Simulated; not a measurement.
# VK3F8C, a composed functional +U: a self-consistent calculation at fixed positions

Program: an electronic-structure code (development build), plane waves with its own PAW datasets. The cell is a known structure type with other elements put in, then strained and with its atoms displaced. It was generated, and needn't be a real material.

## Input

Lengths are in Å, energies in eV and positions fractional. Keys for the starting density, mixing and convergence are left out.

```yaml
crystal:
  lattice:
    - [4.683243, 5.069132, -0.004975]
    - [4.641965, -5.029173, -0.006724]
    - [3.157516, 0.012619, -5.064846]
  atoms:
    - { symbol: V, position: [0.406872, 0.414052, 0.800235] }
    - { symbol: K, position: [0.995724, 0.005189, 0.709397] }
    - { symbol: K, position: [0.779615, 0.317465, 0.157664] }
    - { symbol: K, position: [0.339627, 0.780906, 0.151983] }
    - { symbol: F, position: [0.310455, 0.313531, 0.135095] }
    - { symbol: F, position: [0.665749, 0.661269, 0.726645] }
    - { symbol: F, position: [0.662412, 0.660733, 0.340487] }
    - { symbol: F, position: [0.925944, 0.922087, 0.312483] }
    - { symbol: F, position: [0.44253, 0.173061, 0.693136] }
    - { symbol: F, position: [0.176137, 0.442409, 0.694124] }
    - { symbol: F, position: [0.649665, 0.221091, 0.735945] }
    - { symbol: F, position: [0.231148, 0.655587, 0.727002] }
    - { symbol: C, position: [0.741324, 0.760784, 0.452758] }
kpoints:
  mp_grid: { grid: [3, 3, 4], shift: [0.5, 0.5, 0.5] }
magnetization:
  spin_polarized: false
scf:
  occupations: { method: fermi_dirac }
  lower_state_search: "off"
hamiltonian:
  pseudopotentials: { kind: paw }
  xc: { exchange: r2scan, correlation: pbe }
  hubbard:
    projectors: all-electron-ortho-atomic
    sites: [{ species: V, l: d, u_eff: 6.11 }]
basis:
  ecutwfc: 500
```

## Result

- Free energy: -14262.5090 eV per cell, -1097.1161 eV per atom (its zero depends on the PAW datasets)
- Energy extrapolated to zero smearing: -14262.4823 eV per cell
- Valence electrons: 100
- k-points at the start of the run: 18
- Spin: not polarised

Electrons near each atom are the smooth valence density's integral over a sphere (radii in Å: V 1.40, K 1.40, F 0.96, C 1.06). The spheres may overlap, only waves up to 11 Å⁻¹ are summed, and the values aren't ionic charges.

| Atom | Electrons |
|---|---|
| V 1 | 12.90 |
| K 2 | 7.80 |
| K 3 | 7.79 |
| K 4 | 7.79 |
| F 5 | 6.85 |
| F 6 | 6.88 |
| F 7 | 6.93 |
| F 8 | 6.86 |
| F 9 | 6.86 |
| F 10 | 6.88 |
| F 11 | 6.83 |
| F 12 | 6.84 |
| C 13 | 5.34 |

Eigenvalues of the Hubbard occupation matrices (for one spin):

- V 1 3d: 0.07 0.13 0.15 0.18 0.99

Long-wave Fourier components of the smooth valence density, as its integral over the cell times exp(-iG·r), in electrons:

| h k l | d, Å | Re | Im |
|---|---|---|---|
| 1 0 0 | 6.248 | -14.6 | -3.30 |
| 0 1 0 | 6.204 | -12.8 | -3.55 |
| 1 0 1 | 5.118 | 7.63 | -19.6 |
| 0 1 1 | 5.095 | 7.04 | -20.2 |
| 0 0 1 | 5.061 | -2.53 | 20.1 |
| 1 -1 0 | 5.049 | 19.4 | 2.21 |
| 1 1 1 | 4.471 | -15.2 | 1.87 |
| 1 1 0 | 3.954 | 10.4 | 16.2 |
| 1 -1 -1 | 3.575 | -7.73 | -1.36 |
| 1 -1 1 | 3.574 | -7.87 | 1.47 |
| 2 0 1 | 3.360 | 9.16 | 20.4 |
| 0 2 1 | 3.334 | 10.2 | 21.1 |
| 1 0 -1 | 3.312 | -15.9 | 0.13 |
| 0 1 -1 | 3.305 | -15.5 | 0.06 |

This state isn't known to be the ground state.
